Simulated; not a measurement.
# S2Si2Lu2, LDA: a self-consistent calculation at fixed positions

Program: an electronic-structure code (development build), plane waves with its own PAW datasets. The cell is a known structure type with other elements put in, then strained and with its atoms displaced. It was generated, and needn't be a real material.

## Input

Lengths are in Å, energies in eV and positions fractional. Keys for the starting density, mixing and convergence are left out.

```yaml
crystal:
  lattice:
    - [3.88676, 0.017927, -0.037524]
    - [0.017927, 3.871083, 0.018857]
    - [-0.082529, 0.041473, 8.502824]
  atoms:
    - { symbol: S, position: [0.044789, 0.967858, 0.003684] }
    - { symbol: S, position: [0.563603, 0.398867, 0.975356] }
    - { symbol: Si, position: [0.984544, 0.519026, 0.63559] }
    - { symbol: Si, position: [0.529182, 0.044108, 0.357862] }
    - { symbol: Lu, position: [0.071271, 0.526869, 0.271907] }
    - { symbol: Lu, position: [0.500147, 0.003645, 0.720864] }
kpoints:
  mp_grid: { grid: [5, 5, 2], shift: [0.5, 0.5, 0.5] }
magnetization:
  spin_polarized: false
scf:
  occupations: { method: fermi_dirac }
  lower_state_search: "off"
hamiltonian:
  pseudopotentials: { kind: paw }
  xc: lda
basis:
  ecutwfc: 420
```

## Result

- Free energy: -31943.8297 eV per cell, -5323.9716 eV per atom (its zero depends on the PAW datasets)
- Energy extrapolated to zero smearing: -31943.7527 eV per cell
- Valence electrons: 70
- k-points at the start of the run: 25
- Spin: not polarised

Electrons near each atom are the smooth valence density's integral over a sphere (radii in Å: S 1.32, Si 1.40, Lu 1.40). The spheres may overlap, only waves up to 11 Å⁻¹ are summed, and the values aren't ionic charges.

| Atom | Electrons |
|---|---|
| S 1 | 5.13 |
| S 2 | 5.14 |
| Si 3 | 3.11 |
| Si 4 | 3.14 |
| Lu 5 | 22.92 |
| Lu 6 | 22.96 |

Long-wave Fourier components of the smooth valence density, as its integral over the cell times exp(-iG·r), in electrons:

| h k l | d, Å | Re | Im |
|---|---|---|---|
| 0 0 1 | 8.501 | -1.23 | 0.45 |
| 0 0 2 | 4.251 | -31.4 | -0.74 |
| 1 0 0 | 3.886 | -1.80 | -7.51 |
| 0 1 0 | 3.871 | 0.86 | 1.13 |
| 1 0 -1 | 3.561 | 9.39 | 34.5 |
| 0 1 1 | 3.536 | 3.18 | 32.3 |
| 0 1 -1 | 3.510 | -3.58 | -35.1 |
| 1 0 1 | 3.509 | -6.94 | -31.9 |
| 1 0 -2 | 2.896 | -0.24 | -0.36 |
| 0 1 2 | 2.876 | 0.65 | -12.5 |
| 0 1 -2 | 2.848 | 0.69 | 6.28 |
| 1 0 2 | 2.841 | 3.01 | 14.6 |
| 0 0 3 | 2.834 | 21.4 | 2.02 |
| 1 1 0 | 2.755 | -26.6 | 10.5 |

This state isn't known to be the ground state.
